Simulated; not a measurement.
# Sr2ZnN2, a composed functional: a self-consistent calculation at fixed positions

Program: an electronic-structure code (development build), plane waves with its own PAW datasets. The cell matches entry 1005019 of the Crystallography Open Database, at 1.034 times its volume per atom.

## Input

Lengths are in Å, energies in eV and positions fractional. Keys for the starting density, mixing and convergence are left out.

```yaml
crystal:
  lattice:
    - [0.0, 3.900565, 0.0]
    - [3.900565, 0.0, 0.0]
    - [1.950282, 1.950282, -6.54089]
  atoms:
    - { symbol: Sr, position: [0.3409, 0.3409, 0.3182] }
    - { symbol: Sr, position: [0.6591, 0.6591, 0.6818] }
    - { symbol: Zn, position: [0.0, 0.0, 0.0] }
    - { symbol: "N", position: [0.1449, 0.1449, 0.7102] }
    - { symbol: "N", position: [0.8551, 0.8551, 0.2898] }
kpoints:
  mp_grid: { grid: [5, 5, 3], shift: [0.5, 0.5, 0.5] }
magnetization:
  spin_polarized: false
scf:
  occupations: { method: cold, width: 0.0243 }
  lower_state_search: "off"
hamiltonian:
  pseudopotentials: { kind: paw }
  xc: { exchange: rpbe, correlation: lda }
basis:
  ecutwfc: 420
```

## Result

- Free energy: -11333.0218 eV per cell, -2266.6044 eV per atom (its zero depends on the PAW datasets)
- Energy extrapolated to zero smearing: -11333.0218 eV per cell
- Valence electrons: 42
- k-points at the start of the run: 24
- Spin: not polarised

Electrons near each atom are the smooth valence density's integral over a sphere (radii in Å: Sr 1.40, Zn 1.40, N 1.02). The spheres may overlap, only waves up to 11 Å⁻¹ are summed, and the values aren't ionic charges.

| Atom | Electrons |
|---|---|
| Sr 1 | 8.09 |
| Sr 2 | 8.09 |
| Zn 3 | 11.77 |
| N 4 | 4.77 |
| N 5 | 4.77 |

Long-wave Fourier components of the smooth valence density, as its integral over the cell times exp(-iG·r), in electrons:

| h k l | d, Å | Re | Im |
|---|---|---|---|
| 0 0 1 | 6.541 | 1.69 | 0.00 |
| 0 1 0 | 3.738 | 8.20 | 0.00 |
| 1 0 0 | 3.738 | 8.20 | 0.00 |
| 0 1 1 | 3.738 | 8.20 | 0.00 |
| 1 0 1 | 3.738 | 8.20 | 0.00 |
| 0 0 2 | 3.270 | -5.00 | 0.00 |
| 0 1 -1 | 2.907 | 10.9 | 0.00 |
| 1 0 -1 | 2.907 | 10.9 | 0.00 |
| 0 1 2 | 2.907 | 10.9 | 0.00 |
| 1 0 2 | 2.907 | 10.9 | 0.00 |
| 1 -1 0 | 2.758 | 22.9 | 0.00 |
| 1 1 1 | 2.758 | 22.9 | 0.00 |
| 1 1 0 | 2.541 | 2.93 | 0.00 |
| 1 1 2 | 2.541 | 2.93 | 0.00 |

This state isn't known to be the ground state.
